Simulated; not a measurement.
# Se2Pr2F2, a composed functional: a self-consistent calculation at fixed positions

Program: an electronic-structure code (development build), plane waves with its own PAW datasets. The cell is a known structure type with other elements put in, then strained and with its atoms displaced. It was generated, and needn't be a real material.

## Input

Lengths are in Å, energies in eV and positions fractional. Keys for the starting density, mixing and convergence are left out.

```yaml
crystal:
  lattice:
    - [3.954092, 0.047405, 0.034196]
    - [0.047405, 3.90987, 0.065685]
    - [0.059826, 0.114917, 6.929455]
  atoms:
    - { symbol: Se, position: [0.319689, 0.27888, 0.663974] }
    - { symbol: Se, position: [0.761204, 0.748986, 0.356418] }
    - { symbol: Pr, position: [0.25528, 0.26674, 0.25508] }
    - { symbol: Pr, position: [0.774856, 0.764142, 0.779152] }
    - { symbol: F, position: [0.760381, 0.225614, 0.028378] }
    - { symbol: F, position: [0.262245, 0.720991, 0.009414] }
kpoints:
  mp_grid: { grid: [5, 5, 3], shift: [0.0, 0.5, 0.5] }
magnetization:
  spin_polarized: false
scf:
  occupations: { method: fermi_dirac, width: 0.1247 }
  lower_state_search: standard
hamiltonian:
  pseudopotentials: { kind: paw }
  xc: { exchange: r2scan, correlation: pbesol }
basis:
  ecutwfc: 500
```

## Result

- Free energy: -26518.9951 eV per cell, -4419.8325 eV per atom (its zero depends on the PAW datasets)
- Energy extrapolated to zero smearing: -26518.5528 eV per cell
- Valence electrons: 72
- k-points at the start of the run: 38
- Spin: not polarised

Electrons near each atom are the smooth valence density's integral over a sphere (radii in Å: Se 1.40, Pr 1.40, F 0.96). The spheres may overlap, only waves up to 11 Å⁻¹ are summed, and the values aren't ionic charges.

| Atom | Electrons |
|---|---|
| Se 1 | 15.37 |
| Se 2 | 15.37 |
| Pr 3 | 10.38 |
| Pr 4 | 10.37 |
| F 5 | 6.77 |
| F 6 | 6.77 |

Long-wave Fourier components of the smooth valence density, as the integral over the cell of the density times exp(-iG·r), in electrons:

| h k l | d, Å | Re | Im |
|---|---|---|---|
| 0 0 1 | 6.926 | -1.92 | -0.69 |
| 1 0 0 | 3.953 | -3.65 | 1.09 |
| 0 1 0 | 3.907 | -2.67 | 0.18 |
| 0 0 2 | 3.463 | -10.0 | 1.18 |
| 1 0 1 | 3.458 | 8.42 | -4.32 |
| 0 1 1 | 3.452 | 6.76 | -0.50 |
| 1 0 -1 | 3.409 | -4.08 | 3.31 |
| 0 1 -1 | 3.356 | -4.69 | 0.70 |
| 1 1 0 | 2.812 | -18.4 | 9.75 |
| 1 -1 0 | 2.747 | 19.8 | -0.92 |
| 1 1 1 | 2.639 | 15.0 | -2.42 |
| 0 1 2 | 2.635 | -20.1 | 4.33 |
| 1 0 2 | 2.627 | -16.5 | 6.59 |
| 1 0 -2 | 2.583 | 18.7 | -2.58 |

This state isn't known to be the ground state. Spin polarisation was switched off, and a magnetic state may lie much lower.
